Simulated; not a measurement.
# I3CsSb, revPBE: a self-consistent calculation at fixed positions

Program: an electronic-structure code (development build), plane waves with its own PAW datasets. The cell is a known structure type with other elements put in, at an estimated volume. It was generated, and needn't be a real material.

## Input

Lengths are in Å, energies in eV and positions fractional. Keys for the starting density, mixing and convergence are left out.

```yaml
crystal:
  lattice:
    - [4.255937, 2.457162, 3.601624]
    - [-4.255937, 2.457162, 3.601624]
    - [0.0, -4.914333, 3.601624]
  atoms:
    - { symbol: I, position: [0.50693, 0.99874, 0.50693] }
    - { symbol: I, position: [0.50693, 0.50693, 0.99874] }
    - { symbol: I, position: [0.99874, 0.50693, 0.50693] }
    - { symbol: Cs, position: [0.01, 0.01, 0.01] }
    - { symbol: Sb, position: [0.53943, 0.53943, 0.53943] }
kpoints:
  mp_grid: { grid: [3, 3, 3], shift: [0.0, 0.0, 0.0] }
magnetization:
  spin_polarized: false
scf:
  occupations: { method: fermi_dirac, width: 0.0557 }
  lower_state_search: "off"
hamiltonian:
  pseudopotentials: { kind: paw }
  xc: revpbe
basis:
  ecutwfc: 420
```

## Result

- Free energy: -34729.3736 eV per cell, -6945.8747 eV per atom (its zero depends on the PAW datasets)
- Energy extrapolated to zero smearing: -34729.3458 eV per cell
- Valence electrons: 75
- k-points at the start of the run: 6
- Spin: not polarised

Electrons near each atom are the smooth valence density's integral over a sphere (radii in Å: I 1.40, Cs 1.40, Sb 1.40). The spheres may overlap, only waves up to 11 Å⁻¹ are summed, and the values aren't ionic charges.

| Atom | Electrons |
|---|---|
| I 1 | 15.13 |
| I 2 | 15.13 |
| I 3 | 15.13 |
| Cs 4 | 6.68 |
| Sb 5 | 13.03 |

Long-wave Fourier components of the smooth valence density, as its integral over the cell times exp(-iG·r), in electrons:

| h k l | d, Å | Re | Im |
|---|---|---|---|
| 0 1 0 | 6.089 | -20.6 | 4.11 |
| 1 0 0 | 6.089 | -20.6 | 4.11 |
| 0 0 1 | 6.089 | -20.6 | 4.11 |
| 1 1 0 | 4.357 | 1.83 | -6.17 |
| 0 1 1 | 4.357 | 1.83 | -6.17 |
| 1 0 1 | 4.357 | 1.83 | -6.17 |
| 0 1 -1 | 4.256 | 3.18 | 0.00 |
| 1 0 -1 | 4.256 | 3.18 | 0.00 |
| 1 -1 0 | 4.256 | 3.18 | 0.00 |
| 1 1 1 | 3.602 | 31.4 | 3.28 |
| 1 1 -1 | 3.488 | 28.4 | 1.28 |
| 1 -1 1 | 3.488 | 28.4 | 1.28 |
| 1 -1 -1 | 3.488 | 28.4 | -1.28 |
| 0 2 0 | 3.045 | 41.6 | -6.22 |

This state isn't known to be the ground state.
